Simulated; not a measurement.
# Cu2O6C2H4, a composed functional: a self-consistent calculation at fixed positions

Program: an electronic-structure code (development build), plane waves with its own PAW datasets. The cell is strained, with displaced atoms. It was generated, and needn't be a real material.

## Input

Lengths are in Å, energies in eV and positions fractional. Keys for the starting density, mixing and convergence are left out.

```yaml
crystal:
  lattice:
    - [3.231139, -0.013506, 0.089988]
    - [-0.024623, 5.900137, 0.120345]
    - [-1.274506, 0.149877, 6.942897]
  atoms:
    - { symbol: Cu, position: [0.498609, 0.50029, 0.502765] }
    - { symbol: Cu, position: [0.499607, 0.000417, 0.499184] }
    - { symbol: O, position: [0.101262, 0.7482, 0.440154] }
    - { symbol: O, position: [0.903615, 0.249296, 0.559757] }
    - { symbol: O, position: [0.422063, 0.439863, 0.229691] }
    - { symbol: O, position: [0.576594, 0.936499, 0.772129] }
    - { symbol: O, position: [0.573661, 0.561914, 0.77069] }
    - { symbol: O, position: [0.419311, 0.059224, 0.229927] }
    - { symbol: C, position: [0.413125, 0.247948, 0.149393] }
    - { symbol: C, position: [0.58698, 0.754487, 0.849412] }
    - { symbol: H, position: [0.403088, 0.249553, 0.00598] }
    - { symbol: H, position: [0.595788, 0.750037, 0.997214] }
    - { symbol: H, position: [0.041846, 0.74553, 0.313891] }
    - { symbol: H, position: [0.951588, 0.245066, 0.68848] }
kpoints:
  mp_grid: { grid: [6, 3, 3], shift: [0.5, 0.0, 0.5] }
magnetization:
  spin_polarized: false
scf:
  occupations: { method: gaussian, width: 0.0784 }
  lower_state_search: "off"
hamiltonian:
  pseudopotentials: { kind: paw }
  xc: { exchange: pbe, correlation: lyp }
basis:
  ecutwfc: 420
```

## Result

- Free energy: -17220.4182 eV per cell, -1230.0299 eV per atom (its zero depends on the PAW datasets)
- Energy extrapolated to zero smearing: -17220.3984 eV per cell
- Valence electrons: 86
- k-points at the start of the run: 27
- Spin: not polarised

Electrons near each atom are the smooth valence density's integral over a sphere (radii in Å: Cu 1.40, O 0.95, C 1.06, H 0.66). The spheres may overlap, only waves up to 11 Å⁻¹ are summed, and the values aren't ionic charges.

| Atom | Electrons |
|---|---|
| Cu 1 | 19.05 |
| Cu 2 | 19.09 |
| O 3 | 5.93 |
| O 4 | 5.91 |
| O 5 | 5.93 |
| O 6 | 6.11 |
| O 7 | 5.94 |
| O 8 | 6.03 |
| C 9 | 5.69 |
| C 10 | 5.89 |
| H 11 | 0.99 |
| H 12 | 0.95 |
| H 13 | 1.31 |
| H 14 | 1.26 |

Long-wave Fourier components of the smooth valence density, as its integral over the cell times exp(-iG·r), in electrons:

| h k l | d, Å | Re | Im |
|---|---|---|---|
| 0 0 1 | 6.971 | -38.1 | 0.20 |
| 0 1 0 | 5.896 | 0.03 | 0.19 |
| 0 1 1 | 4.596 | -7.30 | -0.28 |
| 0 1 -1 | 4.413 | 7.40 | 0.37 |
| 0 0 2 | 3.486 | 18.5 | -0.26 |
| 1 0 0 | 3.194 | -42.4 | -0.47 |
| 1 0 -1 | 3.088 | 28.9 | 0.52 |
| 0 1 2 | 3.056 | -12.9 | 0.52 |
| 0 2 0 | 2.948 | 26.2 | -0.17 |
| 0 1 -2 | 2.948 | 12.5 | -0.84 |
| 1 -1 0 | 2.810 | 0.48 | 0.38 |
| 1 1 0 | 2.807 | -0.59 | -0.09 |
| 1 -1 -1 | 2.758 | 18.6 | -0.49 |
| 0 2 1 | 2.756 | -21.6 | 0.31 |

This state isn't known to be the ground state.
